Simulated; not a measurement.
# Ba2S6Ti2, PBE: a self-consistent calculation at fixed positions

Program: an electronic-structure code (development build), plane waves with its own PAW datasets. The cell is strained, with displaced atoms. It was generated, and needn't be a real material.

## Input

Lengths are in Å, energies in eV and positions fractional. Keys for the starting density, mixing and convergence are left out.

```yaml
crystal:
  lattice:
    - [6.900969, 0.028537, -0.142372]
    - [-3.425771, 5.962605, 0.020264]
    - [-0.121726, -0.050273, 5.800961]
  atoms:
    - { symbol: Ba, position: [0.674979, 0.332809, 0.212132] }
    - { symbol: Ba, position: [0.269123, 0.648388, 0.743111] }
    - { symbol: S, position: [0.140533, 0.823559, 0.235142] }
    - { symbol: S, position: [0.319687, 0.201765, 0.757818] }
    - { symbol: S, position: [0.180437, 0.331266, 0.265277] }
    - { symbol: S, position: [0.84433, 0.196869, 0.773085] }
    - { symbol: S, position: [0.651089, 0.81925, 0.257598] }
    - { symbol: S, position: [0.799479, 0.656161, 0.730536] }
    - { symbol: Ti, position: [0.003585, 0.984135, 0.480975] }
    - { symbol: Ti, position: [0.991627, 0.983282, 0.998409] }
kpoints:
  mp_grid: { grid: [3, 3, 3], shift: [0.5, 0.0, 0.0] }
magnetization:
  spin_polarized: false
scf:
  occupations: { method: fermi_dirac }
  lower_state_search: "off"
hamiltonian:
  pseudopotentials: { kind: paw }
  xc: pbe
basis:
  ecutwfc: 420
```

## Result

- Free energy: -22326.6790 eV per cell, -2232.6679 eV per atom (its zero depends on the PAW datasets)
- Energy extrapolated to zero smearing: -22326.6356 eV per cell
- Valence electrons: 80
- k-points at the start of the run: 14
- Spin: not polarised

Electrons near each atom are the smooth valence density's integral over a sphere (radii in Å: Ba 1.40, S 1.32, Ti 1.40). The spheres may overlap, only waves up to 11 Å⁻¹ are summed, and the values aren't ionic charges.

| Atom | Electrons |
|---|---|
| Ba 1 | 7.30 |
| Ba 2 | 7.32 |
| S 3 | 5.49 |
| S 4 | 5.32 |
| S 5 | 5.30 |
| S 6 | 5.29 |
| S 7 | 5.29 |
| S 8 | 5.32 |
| Ti 9 | 11.06 |
| Ti 10 | 11.04 |

Long-wave Fourier components of the smooth valence density, as the integral over the cell of the density times exp(-iG·r), in electrons:

| h k l | d, Å | Re | Im |
|---|---|---|---|
| 1 0 0 | 5.993 | 20.9 | -0.31 |
| 0 1 0 | 5.976 | 14.8 | 0.85 |
| 1 -1 0 | 5.953 | 18.3 | -2.23 |
| 0 0 1 | 5.797 | 1.56 | -0.90 |
| 1 0 -1 | 4.263 | -3.47 | 1.18 |
| 1 -1 -1 | 4.211 | 1.11 | 1.01 |
| 0 1 -1 | 4.197 | 1.16 | 0.90 |
| 0 1 1 | 4.126 | -0.40 | -4.68 |
| 1 -1 1 | 4.097 | -3.82 | -2.43 |
| 1 0 1 | 4.077 | 2.84 | 2.36 |
| 1 1 0 | 3.461 | 17.2 | 2.87 |
| 2 -1 0 | 3.448 | 16.9 | -1.04 |
| 1 -2 0 | 3.438 | 17.1 | -2.25 |
| 1 1 -1 | 3.019 | 2.34 | 1.71 |

This state isn't known to be the ground state.
